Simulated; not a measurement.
# Re4Si4, PBE: a self-consistent calculation at fixed positions

Program: an electronic-structure code (development build), plane waves with its own PAW datasets. The cell is strained, with displaced atoms. It was generated, and needn't be a real material.

## Input

Lengths are in Å, energies in eV and positions fractional. Keys for the starting density, mixing and convergence are left out.

```yaml
crystal:
  lattice:
    - [4.881752, -0.023493, -0.012028]
    - [-0.023493, 4.658464, 0.075998]
    - [-0.012028, 0.075998, 4.932249]
  atoms:
    - { symbol: Re, position: [0.157936, 0.140869, 0.133605] }
    - { symbol: Re, position: [0.355949, 0.87294, 0.623507] }
    - { symbol: Re, position: [0.627319, 0.379172, 0.852979] }
    - { symbol: Re, position: [0.873022, 0.655613, 0.343757] }
    - { symbol: Si, position: [0.827436, 0.843584, 0.827841] }
    - { symbol: Si, position: [0.64851, 0.189401, 0.341012] }
    - { symbol: Si, position: [0.349778, 0.651523, 0.15978] }
    - { symbol: Si, position: [0.168682, 0.322949, 0.643233] }
kpoints:
  mp_grid: { grid: [4, 4, 4], shift: [0.5, 0.0, 0.5] }
magnetization:
  spin_polarized: false
scf:
  occupations: { method: fermi_dirac }
  lower_state_search: "off"
hamiltonian:
  pseudopotentials: { kind: paw }
  xc: pbe
basis:
  ecutwfc: 420
```

## Result

- Free energy: -46017.0413 eV per cell, -5752.1302 eV per atom (its zero depends on the PAW datasets)
- Energy extrapolated to zero smearing: -46016.9542 eV per cell
- Valence electrons: 76
- k-points at the start of the run: 32
- Spin: not polarised

Electrons near each atom are the smooth valence density's integral over a sphere (radii in Å: Re 1.40, Si 1.40). The spheres may overlap, only waves up to 11 Å⁻¹ are summed, and the values aren't ionic charges.

| Atom | Electrons |
|---|---|
| Re 1 | 13.88 |
| Re 2 | 13.99 |
| Re 3 | 13.96 |
| Re 4 | 13.89 |
| Si 5 | 3.89 |
| Si 6 | 3.94 |
| Si 7 | 4.01 |
| Si 8 | 4.03 |

Long-wave Fourier components of the smooth valence density, as the integral over the cell of the density times exp(-iG·r), in electrons:

| h k l | d, Å | Re | Im |
|---|---|---|---|
| 0 0 1 | 4.930 | -0.37 | -0.95 |
| 1 0 0 | 4.881 | -1.41 | -2.25 |
| 0 1 0 | 4.657 | 0.30 | 0.54 |
| 1 0 -1 | 3.477 | 0.47 | 16.5 |
| 1 0 1 | 3.461 | -0.79 | -15.5 |
| 0 1 1 | 3.440 | -0.58 | -15.5 |
| 1 -1 0 | 3.386 | 2.42 | -18.1 |
| 1 1 0 | 3.353 | -1.41 | -14.3 |
| 0 1 -1 | 3.333 | -3.17 | -14.3 |
| 1 -1 -1 | 2.826 | 10.5 | 9.83 |
| 1 1 1 | 2.798 | 8.33 | 12.1 |
| 1 -1 1 | 2.757 | 9.60 | -10.1 |
| 1 1 -1 | 2.748 | 5.68 | -12.7 |
| 0 0 2 | 2.465 | -5.55 | -0.78 |

This state isn't known to be the ground state.
